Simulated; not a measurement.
# Pd8S8, a composed functional: a self-consistent calculation at fixed positions

Program: an electronic-structure code (development build), plane waves with its own PAW datasets. The cell is a slab in vacuum. It was generated, and needn't be a real material.

## Input

Lengths are in Å, energies in eV and positions fractional. Keys for the starting density, mixing and convergence are left out.

```yaml
crystal:
  lattice:
    - [6.42983, 0.0, 0.0]
    - [-0.235965, -6.703276, 0.0]
    - [0.0, 0.0, 22.71395636]
  atoms:
    - { symbol: Pd, position: [0.014996, 0.258981, 0.46808901] }
    - { symbol: Pd, position: [0.020985, 0.73286, 0.46963704] }
    - { symbol: Pd, position: [0.031538, 0.018408, 0.60587258] }
    - { symbol: Pd, position: [0.514704, 0.522794, 0.46943117] }
    - { symbol: Pd, position: [0.501852, 0.006159, 0.54222934] }
    - { symbol: Pd, position: [0.778406, 0.504154, 0.60416495] }
    - { symbol: Pd, position: [0.517142, 0.015485, 0.39570578] }
    - { symbol: Pd, position: [0.2984, 0.479028, 0.62578074] }
    - { symbol: S, position: [0.217674, 0.22798, 0.55620152] }
    - { symbol: S, position: [0.710118, 0.708963, 0.52773051] }
    - { symbol: S, position: [0.800152, 0.213132, 0.37716611] }
    - { symbol: S, position: [0.330742, 0.711253, 0.41046953] }
    - { symbol: S, position: [0.806014, 0.754001, 0.37421926] }
    - { symbol: S, position: [0.312286, 0.268488, 0.41690264] }
    - { symbol: S, position: [0.212408, 0.788728, 0.5619811] }
    - { symbol: S, position: [0.707417, 0.277114, 0.52355801] }
kpoints:
  mp_grid: { grid: [3, 3, 1], shift: [0.5, 0.0, 0.0] }
magnetization:
  spin_polarized: false
scf:
  occupations: { method: gaussian, width: 0.1334 }
  lower_state_search: "off"
hamiltonian:
  pseudopotentials: { kind: paw }
  xc:
    exchange: { pbe: { weight: 1.0, kappa: 1.033, mu: 0.1901 } }
    correlation: lyp
efield:
  axis: 3
  dipole_correction: true
basis:
  ecutwfc: 420
```

## Result

- Free energy: -62787.7024 eV per cell, -3924.2314 eV per atom (its zero depends on the PAW datasets)
- Energy extrapolated to zero smearing: -62787.6469 eV per cell
- Valence electrons: 192
- k-points at the start of the run: 5
- Spin: not polarised

Electrons near each atom are the smooth valence density's integral over a sphere (radii in Å: Pd 1.40, S 1.32). The spheres may overlap, only waves up to 11 Å⁻¹ are summed, and the values aren't ionic charges.

| Atom | Electrons |
|---|---|
| Pd 1 | 17.41 |
| Pd 2 | 17.22 |
| Pd 3 | 17.44 |
| Pd 4 | 17.60 |
| Pd 5 | 17.41 |
| Pd 6 | 17.18 |
| Pd 7 | 17.43 |
| Pd 8 | 17.06 |
| S 9 | 5.59 |
| S 10 | 5.60 |
| S 11 | 5.14 |
| S 12 | 5.41 |
| S 13 | 4.95 |
| S 14 | 5.47 |
| S 15 | 5.45 |
| S 16 | 5.51 |

Long-wave Fourier components of the smooth valence density, as its integral over the cell times exp(-iG·r), in electrons:

| h k l | d, Å | Re | Im |
|---|---|---|---|
| 0 0 1 | 22.714 | -166 | 9.68 |
| 0 0 2 | 11.357 | 100 | -13.2 |
| 0 0 3 | 7.571 | -27.7 | 7.65 |
| 0 1 0 | 6.703 | -3.34 | -3.71 |
| 0 1 1 | 6.429 | 4.34 | -10.2 |
| 0 1 -1 | 6.429 | 0.45 | 15.6 |
| 1 0 0 | 6.426 | -3.74 | -2.69 |
| 1 0 1 | 6.183 | 10.9 | 12.5 |
| 1 0 -1 | 6.183 | -4.67 | -8.71 |
| 0 1 2 | 5.773 | -3.43 | 15.1 |
| 0 1 -2 | 5.773 | 1.90 | -15.2 |
| 0 0 4 | 5.678 | -22.1 | 5.02 |
| 1 0 2 | 5.593 | -10.0 | -14.9 |
| 1 0 -2 | 5.593 | 7.15 | 15.1 |

This state isn't known to be the ground state.
